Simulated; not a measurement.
# Bi2B4ISm, PBE: a self-consistent calculation at fixed positions

Program: an electronic-structure code (development build), plane waves with its own PAW datasets. The cell is disordered. It was generated, and needn't be a real material.

## Input

Lengths are in Å, energies in eV and positions fractional. Keys for the starting density, mixing and convergence are left out.

```yaml
crystal:
  lattice:
    - [5.347205, -0.535995, 0.687714]
    - [0.355804, 5.860664, 0.121959]
    - [0.622124, -0.13473, 5.186492]
  atoms:
    - { symbol: Bi, position: [0.443485, 0.398392, 0.478252] }
    - { symbol: Bi, position: [0.722173, 0.241087, 0.941003] }
    - { symbol: B, position: [0.387476, 0.822352, 0.612269] }
    - { symbol: B, position: [0.995139, 0.70299, 0.93521] }
    - { symbol: B, position: [0.816739, 0.588867, 0.63059] }
    - { symbol: B, position: [0.145141, 0.477265, 0.176381] }
    - { symbol: I, position: [0.52411, 0.766199, 0.035243] }
    - { symbol: Sm, position: [0.013024, 0.013776, 0.366036] }
kpoints:
  mp_grid: { grid: [4, 3, 4], shift: [0.5, 0.0, 0.0] }
magnetization:
  spin_polarized: false
scf:
  occupations: { method: fermi_dirac }
  lower_state_search: "off"
hamiltonian:
  pseudopotentials: { kind: paw }
  xc: pbe
basis:
  ecutwfc: 420
```

## Result

- Free energy: -41159.2561 eV per cell, -5144.9070 eV per atom (its zero depends on the PAW datasets)
- Energy extrapolated to zero smearing: -41158.8193 eV per cell
- Valence electrons: 75
- k-points at the start of the run: 24
- Spin: not polarised

Electrons near each atom are the smooth valence density's integral over a sphere (radii in Å: Bi 1.40, B 1.15, I 1.40, Sm 1.40). The spheres may overlap, only waves up to 11 Å⁻¹ are summed, and the values aren't ionic charges.

| Atom | Electrons |
|---|---|
| Bi 1 | 12.86 |
| Bi 2 | 12.92 |
| B 3 | 2.26 |
| B 4 | 2.34 |
| B 5 | 2.39 |
| B 6 | 2.31 |
| I 7 | 15.15 |
| Sm 8 | 13.66 |

Long-wave Fourier components of the smooth valence density, as its integral over the cell times exp(-iG·r), in electrons:

| h k l | d, Å | Re | Im |
|---|---|---|---|
| 0 1 0 | 5.869 | 1.24 | -1.02 |
| 1 0 0 | 5.247 | -11.3 | 7.41 |
| 0 0 1 | 5.064 | 4.26 | -7.64 |
| 1 0 1 | 4.197 | -15.0 | 9.16 |
| 1 -1 0 | 3.988 | 8.23 | 6.90 |
| 0 1 1 | 3.856 | 3.72 | 2.38 |
| 1 1 0 | 3.840 | 19.3 | -2.66 |
| 0 1 -1 | 3.813 | -0.38 | 14.3 |
| 1 -1 1 | 3.448 | -17.4 | 0.16 |
| 1 1 1 | 3.381 | -7.33 | -15.0 |
| 1 0 -1 | 3.264 | -2.62 | 16.8 |
| 0 2 0 | 2.934 | -6.86 | 6.61 |
| 1 -1 -1 | 2.891 | -23.3 | 20.8 |
| 1 1 -1 | 2.816 | -3.76 | -6.60 |

This state isn't known to be the ground state.
